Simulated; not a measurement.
# Mo4Se8Ga, a composed functional: a self-consistent calculation at fixed positions

Program: an electronic-structure code (development build), plane waves with its own PAW datasets. The cell is strained, with displaced atoms. It was generated, and needn't be a real material.

## Input

Lengths are in Å, energies in eV and positions fractional. Keys for the starting density, mixing and convergence are left out.

```yaml
crystal:
  lattice:
    - [-0.064161, 4.973729, 5.055163]
    - [4.978037, -0.026148, 5.01715]
    - [5.026575, 4.984253, -0.074685]
  atoms:
    - { symbol: Mo, position: [0.394585, 0.362656, 0.428178] }
    - { symbol: Mo, position: [0.821599, 0.378236, 0.361395] }
    - { symbol: Mo, position: [0.399583, 0.373334, 0.797589] }
    - { symbol: Mo, position: [0.352499, 0.808081, 0.424769] }
    - { symbol: Se, position: [0.66713, 0.623609, 0.622802] }
    - { symbol: Se, position: [0.026473, 0.626246, 0.681309] }
    - { symbol: Se, position: [0.623377, 0.614345, 0.122131] }
    - { symbol: Se, position: [0.631342, 0.07013, 0.686224] }
    - { symbol: Se, position: [0.125322, 0.115603, 0.151382] }
    - { symbol: Se, position: [0.552807, 0.136196, 0.161013] }
    - { symbol: Se, position: [0.123252, 0.149789, 0.589507] }
    - { symbol: Se, position: [0.138139, 0.579152, 0.148528] }
    - { symbol: Ga, position: [0.984027, 0.968932, 0.00065] }
kpoints:
  mp_grid: { grid: [3, 3, 3], shift: [0.0, 0.0, 0.5] }
magnetization:
  spin_polarized: false
scf:
  occupations: { method: fermi_dirac }
  lower_state_search: "off"
hamiltonian:
  pseudopotentials: { kind: paw }
  xc: { exchange: r2scan, correlation: pbe }
basis:
  ecutwfc: 500
```

## Result

- Free energy: -67484.2914 eV per cell, -5191.0993 eV per atom (its zero depends on the PAW datasets)
- Energy extrapolated to zero smearing: -67484.2043 eV per cell
- Valence electrons: 197
- k-points at the start of the run: 14
- Spin: not polarised

Electrons near each atom are the smooth valence density's integral over a sphere (radii in Å: Mo 1.40, Se 1.40, Ga 1.40). The spheres may overlap, only waves up to 11 Å⁻¹ are summed, and the values aren't ionic charges.

| Atom | Electrons |
|---|---|
| Mo 1 | 12.85 |
| Mo 2 | 12.94 |
| Mo 3 | 12.81 |
| Mo 4 | 12.63 |
| Se 5 | 15.09 |
| Se 6 | 15.11 |
| Se 7 | 15.54 |
| Se 8 | 15.51 |
| Se 9 | 15.34 |
| Se 10 | 15.25 |
| Se 11 | 15.31 |
| Se 12 | 15.27 |
| Ga 13 | 12.15 |

Long-wave Fourier components of the smooth valence density, as the integral over the cell of the density times exp(-iG·r), in electrons:

| h k l | d, Å | Re | Im |
|---|---|---|---|
| 0 0 1 | 5.862 | -12.9 | -9.67 |
| 1 0 0 | 5.846 | -6.19 | -7.62 |
| 0 1 0 | 5.789 | -11.0 | -13.6 |
| 1 1 1 | 5.748 | -14.7 | 6.74 |
| 1 1 0 | 5.072 | -1.38 | 1.60 |
| 0 1 1 | 5.033 | 6.02 | 4.43 |
| 1 0 1 | 4.992 | 1.30 | 2.30 |
| 1 0 -1 | 3.613 | 17.5 | -1.29 |
| 0 1 -1 | 3.571 | 15.9 | 2.06 |
| 1 -1 0 | 3.550 | 15.1 | -11.7 |
| 2 1 1 | 3.545 | 19.4 | -1.18 |
| 1 1 2 | 3.539 | 13.4 | -1.70 |
| 1 2 1 | 3.534 | 10.6 | 9.30 |
| 1 1 -1 | 3.076 | 24.8 | 25.4 |

This state isn't known to be the ground state.
